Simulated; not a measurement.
# Sm2O2Cl2, LDA +U: a self-consistent calculation at fixed positions

Program: an electronic-structure code (development build), plane waves with its own PAW datasets. The cell matches entry 9009181 of the Crystallography Open Database, at 0.991 times its volume per atom.

## Input

Lengths are in Å, energies in eV and positions fractional. Keys for the starting density, mixing and convergence are left out.

```yaml
crystal:
  lattice:
    - [3.970491, 0.0, 0.0]
    - [0.0, 3.970491, 0.0]
    - [0.0, 0.0, 6.701574]
  atoms:
    - { symbol: Sm, position: [0.0, 0.5, 0.17], spin: -5.0 }
    - { symbol: Sm, position: [0.5, 0.0, 0.83], spin: 5.0 }
    - { symbol: O, position: [0.0, 0.0, 0.0] }
    - { symbol: O, position: [0.5, 0.5, 0.0] }
    - { symbol: Cl, position: [0.0, 0.5, 0.63] }
    - { symbol: Cl, position: [0.5, 0.0, 0.37] }
kpoints:
  mp_grid: { grid: [5, 5, 3], shift: [0.5, 0.5, 0.5] }
magnetization:
  spin_polarized: true
scf:
  occupations: { method: fermi_dirac }
hamiltonian:
  pseudopotentials: { kind: paw }
  xc: lda
  hubbard:
    projectors: all-electron-ortho-atomic
    sites: [{ species: Sm, l: f, u_eff: 7.49 }]
    double_counting: amf
basis:
  ecutwfc: 420
```

## Result

- Free energy: -19323.4466 eV per cell, -3220.5744 eV per atom (its zero depends on the PAW datasets)
- Energy extrapolated to zero smearing: -19323.4466 eV per cell
- Valence electrons: 58
- k-points at the start of the run: 38 (the crystal's symmetry wasn't imposed)
- Spin: collinear
- Total spin moment of the cell: about 0.0 μB

Electrons near each atom are the smooth valence density's integral over a sphere (radii in Å: Sm 1.40, O 0.95, Cl 1.28). The spheres may overlap, only waves up to 11 Å⁻¹ are summed, and the values aren't ionic charges. The spin moments are the program's own, from other spheres that don't overlap.

| Atom | Electrons | Spin moment, μB |
|---|---|---|
| Sm 1 | 13.69 | -0.95 |
| Sm 2 | 13.69 | 0.95 |
| O 3 | 5.72 | 0.00 |
| O 4 | 5.72 | 0.00 |
| Cl 5 | 6.21 | 0.00 |
| Cl 6 | 6.21 | 0.00 |

Long-wave Fourier components of the smooth valence density, as its integral over the cell times exp(-iG·r), in electrons:

| h k l | d, Å | Re | Im |
|---|---|---|---|
| 0 0 1 | 6.702 | 16.3 | 0.00 |
| 0 1 1 | 3.416 | 0.00 | 10.8 |
| 0 1 -1 | 3.416 | 0.00 | -10.8 |
| 1 0 1 | 3.416 | 0.00 | -10.8 |
| 1 0 -1 | 3.416 | 0.00 | 10.8 |
| 0 0 2 | 3.351 | -0.91 | 0.00 |
| 1 1 0 | 2.808 | -13.7 | 0.00 |
| 1 -1 0 | 2.808 | -13.8 | 0.00 |
| 1 1 1 | 2.590 | 4.85 | 0.00 |
| 1 1 -1 | 2.590 | 4.85 | 0.00 |
| 1 -1 1 | 2.590 | 4.83 | 0.00 |
| 1 -1 -1 | 2.590 | 4.86 | 0.00 |
| 0 1 2 | 2.561 | 0.00 | 17.6 |
| 0 1 -2 | 2.561 | 0.00 | -17.6 |

This state isn't known to be the ground state. An open f shell has many self-consistent states, and a run often ends in a higher one.
